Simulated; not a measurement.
# N2SbTh2, PBE: a self-consistent calculation at fixed positions

Program: an electronic-structure code (development build), plane waves with its own PAW datasets. The cell is strained, with displaced atoms. It was generated, and needn't be a real material.

## Input

Lengths are in Å, energies in eV and positions fractional. Keys for the starting density, mixing and convergence are left out.

```yaml
crystal:
  lattice:
    - [0.007327, 4.003852, 0.003783]
    - [4.064119, 0.007327, -0.023104]
    - [2.074439, 1.99925, -6.850295]
  atoms:
    - { symbol: "N", position: [0.264112, 0.729154, 0.529208] }
    - { symbol: "N", position: [0.742655, 0.155114, 0.520869] }
    - { symbol: Sb, position: [0.020394, 0.066032, 0.00243] }
    - { symbol: Th, position: [0.338611, 0.333801, 0.329962] }
    - { symbol: Th, position: [0.642946, 0.635044, 0.707574] }
kpoints:
  mp_grid: { grid: [5, 5, 3], shift: [0.0, 0.0, 0.5] }
magnetization:
  spin_polarized: false
scf:
  occupations: { method: fermi_dirac, width: 0.0559 }
  lower_state_search: "off"
hamiltonian:
  pseudopotentials: { kind: paw }
  xc: pbe
basis:
  ecutwfc: 420
```

## Result

- Free energy: -33726.2807 eV per cell, -6745.2561 eV per atom (its zero depends on the PAW datasets)
- Energy extrapolated to zero smearing: -33726.2669 eV per cell
- Valence electrons: 49
- k-points at the start of the run: 38
- Spin: not polarised

Electrons near each atom are the smooth valence density's integral over a sphere (radii in Å: N 1.02, Sb 1.40, Th 1.40). The spheres may overlap, only waves up to 11 Å⁻¹ are summed, and the values aren't ionic charges.

| Atom | Electrons |
|---|---|
| N 1 | 4.92 |
| N 2 | 4.96 |
| Sb 3 | 13.13 |
| Th 4 | 8.58 |
| Th 5 | 8.80 |

Long-wave Fourier components of the smooth valence density, as its integral over the cell times exp(-iG·r), in electrons:

| h k l | d, Å | Re | Im |
|---|---|---|---|
| 0 0 1 | 6.840 | -3.11 | 2.16 |
| 0 1 1 | 3.908 | 1.44 | -4.89 |
| 0 1 0 | 3.884 | 4.83 | -4.32 |
| 1 0 0 | 3.845 | 3.40 | -1.72 |
| 1 0 1 | 3.841 | 5.12 | -1.34 |
| 0 0 2 | 3.420 | 10.4 | -1.09 |
| 0 1 2 | 3.051 | 17.9 | -4.90 |
| 0 1 -1 | 3.017 | 14.4 | -2.53 |
| 1 0 -1 | 3.012 | 16.6 | 0.39 |
| 1 0 2 | 3.006 | 15.5 | -2.50 |
| 1 1 1 | 2.857 | 7.88 | -5.43 |
| 1 -1 0 | 2.847 | 8.90 | 4.65 |
| 1 1 2 | 2.643 | 10.0 | -3.86 |
| 1 -1 -1 | 2.637 | 11.2 | 0.72 |

This state isn't known to be the ground state.
